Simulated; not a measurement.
# F3Mo, r2SCAN: a self-consistent calculation at fixed positions

Program: an electronic-structure code (development build), plane waves with its own PAW datasets. The cell is a slab in vacuum. It was generated, and needn't be a real material.

## Input

Lengths are in Å, energies in eV and positions fractional. Keys for the starting density, mixing and convergence are left out.

```yaml
crystal:
  lattice:
    - [3.880017, 0.0, 0.0]
    - [0.035627, 3.768529, 0.0]
    - [0.0, 0.0, 14.603403]
  atoms:
    - { symbol: F, position: [0.978357, 0.514661, 0.050971] }
    - { symbol: F, position: [0.924793, 0.041404, 0.187752] }
    - { symbol: F, position: [0.54152, 0.984382, 0.062269] }
    - { symbol: Mo, position: [0.011812, 0.962027, 0.050063] }
kpoints:
  mp_grid: { grid: [5, 5, 1], shift: [0.0, 0.5, 0.0] }
magnetization:
  spin_polarized: true
scf:
  occupations: { method: fermi_dirac }
hamiltonian:
  pseudopotentials: { kind: paw }
  xc: r2scan
basis:
  ecutwfc: 500
```

## Result

- Free energy: -7394.3679 eV per cell, -1848.5920 eV per atom (its zero depends on the PAW datasets)
- Energy extrapolated to zero smearing: -7394.3549 eV per cell
- Valence electrons: 35
- k-points at the start of the run: 13
- Spin: collinear
- Total spin moment of the cell: about 3.0 μB

Electrons near each atom are the smooth valence density's integral over a sphere (radii in Å: F 0.96, Mo 1.40). The spheres may overlap, only waves up to 11 Å⁻¹ are summed, and the values aren't ionic charges. The spin moments are the program's own, from other spheres that don't overlap.

| Atom | Electrons | Spin moment, μB |
|---|---|---|
| F 1 | 6.98 | 0.10 |
| F 2 | 6.64 | 0.04 |
| F 3 | 6.87 | 0.09 |
| Mo 4 | 13.62 | 1.08 |

Long-wave Fourier components of the smooth valence density, as the integral over the cell of the density times exp(-iG·r), in electrons:

| h k l | d, Å | Re | Im |
|---|---|---|---|
| 0 0 1 | 14.603 | 28.4 | -15.6 |
| 0 0 2 | 7.302 | 15.1 | -20.8 |
| 0 0 3 | 4.868 | 6.42 | -17.2 |
| 1 0 0 | 3.880 | 14.9 | 4.51 |
| 0 1 0 | 3.768 | 14.8 | 1.67 |
| 1 0 1 | 3.750 | 14.1 | -4.80 |
| 1 0 -1 | 3.750 | 7.80 | 10.1 |
| 0 0 4 | 3.651 | 4.66 | -14.1 |
| 0 1 1 | 3.649 | 10.1 | -6.04 |
| 0 1 -1 | 3.649 | 10.8 | 10.9 |
| 1 0 2 | 3.426 | 6.86 | -8.83 |
| 1 0 -2 | 3.426 | 0.81 | 7.50 |
| 0 1 2 | 3.349 | 3.06 | -5.97 |
| 0 1 -2 | 3.349 | 1.30 | 12.8 |

This state isn't known to be the ground state.
